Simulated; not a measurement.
# Te4In2Br2, r2SCAN: a self-consistent calculation at fixed positions

Program: an electronic-structure code (development build), plane waves with its own PAW datasets. The cell is a known structure type with other elements put in, at an estimated volume. It was generated, and needn't be a real material.

## Input

Lengths are in Å, energies in eV and positions fractional. Keys for the starting density, mixing and convergence are left out.

```yaml
crystal:
  lattice:
    - [0.0, 6.590961, 0.0]
    - [6.590961, 0.0, 0.0]
    - [3.29548, 3.29548, -6.461323]
  atoms:
    - { symbol: Te, position: [0.375, 0.375, 0.75] }
    - { symbol: Te, position: [0.625, 0.125, 0.25] }
    - { symbol: Te, position: [0.875, 0.875, 0.75] }
    - { symbol: Te, position: [0.125, 0.625, 0.25] }
    - { symbol: In, position: [0.5, 0.5, 0.0] }
    - { symbol: In, position: [0.25, 0.75, 0.5] }
    - { symbol: Br, position: [0.0, 0.0, 0.0] }
    - { symbol: Br, position: [0.75, 0.25, 0.5] }
kpoints:
  mp_grid: { grid: [3, 3, 3], shift: [0.0, 0.0, 0.0] }
magnetization:
  spin_polarized: false
scf:
  occupations: { method: fermi_dirac }
  lower_state_search: "off"
hamiltonian:
  pseudopotentials: { kind: paw }
  xc: r2scan
basis:
  ecutwfc: 500
```

## Result

- Free energy: -44786.3051 eV per cell, -5598.2881 eV per atom (its zero depends on the PAW datasets)
- Energy extrapolated to zero smearing: -44786.2085 eV per cell
- Valence electrons: 104
- k-points at the start of the run: 6
- Spin: not polarised

Electrons near each atom are the smooth valence density's integral over a sphere (radii in Å: Te 1.40, In 1.40, Br 1.40). The spheres may overlap, only waves up to 11 Å⁻¹ are summed, and the values aren't ionic charges.

| Atom | Electrons |
|---|---|
| Te 1 | 14.08 |
| Te 2 | 14.08 |
| Te 3 | 14.08 |
| Te 4 | 14.08 |
| In 5 | 11.42 |
| In 6 | 11.42 |
| Br 7 | 6.11 |
| Br 8 | 6.11 |

Long-wave Fourier components of the smooth valence density, as its integral over the cell times exp(-iG·r), in electrons:

| h k l | d, Å | Re | Im |
|---|---|---|---|
| 0 1 0 | 5.871 | -5.40 | 5.40 |
| 0 1 1 | 5.871 | -5.40 | -5.40 |
| 1 0 0 | 5.871 | -5.40 | -5.40 |
| 1 0 1 | 5.871 | -5.40 | 5.40 |
| 1 1 0 | 3.780 | 25.8 | 44.5 |
| 1 1 2 | 3.780 | 25.8 | -44.5 |
| 1 -1 1 | 3.780 | 25.8 | 44.5 |
| 1 -1 -1 | 3.780 | 25.8 | -44.5 |
| 0 1 2 | 3.606 | -4.87 | 4.87 |
| 0 1 -1 | 3.606 | -4.87 | -4.87 |
| 1 0 2 | 3.606 | -4.87 | -4.87 |
| 1 0 -1 | 3.606 | -4.87 | 4.87 |
| 0 2 1 | 3.296 | -17.5 | 0.00 |
| 2 0 1 | 3.296 | -17.5 | 0.00 |

This state isn't known to be the ground state.
